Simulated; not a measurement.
# Rb2Sn2Sb2, a composed functional: a self-consistent calculation at fixed positions

Program: an electronic-structure code (development build), plane waves with its own PAW datasets. The cell is a known structure type with other elements put in, then strained and with its atoms displaced. It was generated, and needn't be a real material.

## Input

Lengths are in Å, energies in eV and positions fractional. Keys for the starting density, mixing and convergence are left out.

```yaml
crystal:
  lattice:
    - [2.195256, 3.818428, -0.062958]
    - [-2.251696, 3.851014, -0.212513]
    - [0.451793, -0.480457, 13.774364]
  atoms:
    - { symbol: Rb, position: [0.349684, 0.389166, 0.726637] }
    - { symbol: Rb, position: [0.773921, 0.590851, 0.222992] }
    - { symbol: Sn, position: [0.937455, 0.045307, 0.999614] }
    - { symbol: Sn, position: [0.993289, 0.926204, 0.523179] }
    - { symbol: Sb, position: [0.312663, 0.344766, 0.356269] }
    - { symbol: Sb, position: [0.745407, 0.680743, 0.906925] }
kpoints:
  mp_grid: { grid: [5, 5, 2], shift: [0.5, 0.5, 0.5] }
magnetization:
  spin_polarized: false
scf:
  occupations: { method: cold, width: 0.0521 }
  lower_state_search: "off"
hamiltonian:
  pseudopotentials: { kind: paw }
  xc:
    exchange: { pbe: { weight: 1.0, kappa: 0.512, mu: 0.2125 } }
    correlation: lda
basis:
  ecutwfc: 420
```

## Result

- Free energy: -31786.1350 eV per cell, -5297.6892 eV per atom (its zero depends on the PAW datasets)
- Energy extrapolated to zero smearing: -31786.1340 eV per cell
- Valence electrons: 76
- k-points at the start of the run: 25
- Spin: not polarised

Electrons near each atom are the smooth valence density's integral over a sphere (radii in Å: Rb 1.40, Sn 1.40, Sb 1.40). The spheres may overlap, only waves up to 11 Å⁻¹ are summed, and the values aren't ionic charges.

| Atom | Electrons |
|---|---|
| Rb 1 | 7.48 |
| Rb 2 | 7.56 |
| Sn 3 | 12.38 |
| Sn 4 | 12.05 |
| Sb 5 | 13.12 |
| Sb 6 | 13.35 |

Long-wave Fourier components of the smooth valence density, as its integral over the cell times exp(-iG·r), in electrons:

| h k l | d, Å | Re | Im |
|---|---|---|---|
| 0 0 1 | 13.726 | 3.46 | -1.40 |
| 0 0 2 | 6.863 | 12.2 | 17.3 |
| 0 0 3 | 4.575 | 9.06 | 10.9 |
| 0 1 0 | 3.859 | -1.00 | 1.91 |
| 1 1 0 | 3.827 | -1.05 | 11.0 |
| 1 0 0 | 3.822 | 12.0 | 5.98 |
| 0 1 -1 | 3.808 | 7.22 | 3.66 |
| 1 1 -1 | 3.755 | -3.21 | -18.1 |
| 1 0 1 | 3.702 | -1.84 | 19.9 |
| 1 0 -1 | 3.661 | 6.36 | 18.7 |
| 0 1 1 | 3.629 | -5.97 | 10.9 |
| 1 1 1 | 3.622 | -3.73 | -10.7 |
| 0 1 -2 | 3.505 | 23.3 | 16.6 |
| 1 1 -2 | 3.447 | 20.3 | 14.9 |

This state isn't known to be the ground state.
